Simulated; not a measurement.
# In3Au2Ca2, r2SCAN: a self-consistent calculation at fixed positions

Program: an electronic-structure code (development build), plane waves with its own PAW datasets. The cell is a crystal's, with a point defect. It was generated, and needn't be a real material.

## Input

Lengths are in Å, energies in eV and positions fractional. Keys for the starting density, mixing and convergence are left out.

```yaml
crystal:
  lattice:
    - [4.436609, 0.009742, -0.004236]
    - [2.206832, -5.200968, 0.00364]
    - [0.007051, 0.008139, -7.367291]
  atoms:
    - { symbol: In, position: [0.393213, 0.273627, 0.011121] }
    - { symbol: In, position: [0.599025, 0.793742, 0.468902] }
    - { symbol: In, position: [0.727556, 0.705195, 0.044735] }
    - { symbol: Au, position: [0.821974, 0.429918, 0.704333] }
    - { symbol: Au, position: [0.267241, 0.581702, 0.270566] }
    - { symbol: Ca, position: [0.124378, 0.77533, 0.737654] }
    - { symbol: Ca, position: [0.863563, 0.128793, 0.278298] }
kpoints:
  mp_grid: { grid: [5, 4, 3], shift: [0.0, 0.0, 0.0] }
magnetization:
  spin_polarized: false
scf:
  occupations: { method: fermi_dirac, width: 0.025 }
  lower_state_search: "off"
hamiltonian:
  pseudopotentials: { kind: paw }
  xc: r2scan
basis:
  ecutwfc: 500
```

## Result

- Free energy: -46807.3726 eV per cell, -6686.7675 eV per atom (its zero depends on the PAW datasets)
- Energy extrapolated to zero smearing: -46807.3667 eV per cell
- Valence electrons: 97
- k-points at the start of the run: 31
- Spin: not polarised

Electrons near each atom are the smooth valence density's integral over a sphere (radii in Å: In 1.40, Au 1.40, Ca 1.40). The spheres may overlap, only waves up to 11 Å⁻¹ are summed, and the values aren't ionic charges.

| Atom | Electrons |
|---|---|
| In 1 | 11.63 |
| In 2 | 11.69 |
| In 3 | 11.57 |
| Au 4 | 17.92 |
| Au 5 | 18.07 |
| Ca 6 | 8.52 |
| Ca 7 | 8.55 |

Long-wave Fourier components of the smooth valence density, as its integral over the cell times exp(-iG·r), in electrons:

| h k l | d, Å | Re | Im |
|---|---|---|---|
| 0 0 1 | 7.367 | 1.92 | -6.77 |
| 0 1 0 | 5.206 | -23.5 | 13.0 |
| 0 1 -1 | 4.256 | -6.99 | -5.01 |
| 0 1 1 | 4.247 | 2.86 | -12.0 |
| 1 0 0 | 4.088 | -2.28 | 8.02 |
| 1 1 0 | 4.075 | -0.02 | 0.23 |
| 0 0 2 | 3.684 | -12.7 | -5.30 |
| 1 0 1 | 3.579 | -16.2 | 5.42 |
| 1 0 -1 | 3.571 | 9.09 | -13.9 |
| 1 1 1 | 3.567 | 11.0 | 6.11 |
| 1 1 -1 | 3.564 | -26.5 | 16.7 |
| 0 1 -2 | 3.010 | 15.3 | -4.04 |
| 0 1 2 | 3.004 | 11.5 | 8.88 |
| 1 0 2 | 2.740 | -13.4 | 4.42 |

This state isn't known to be the ground state.
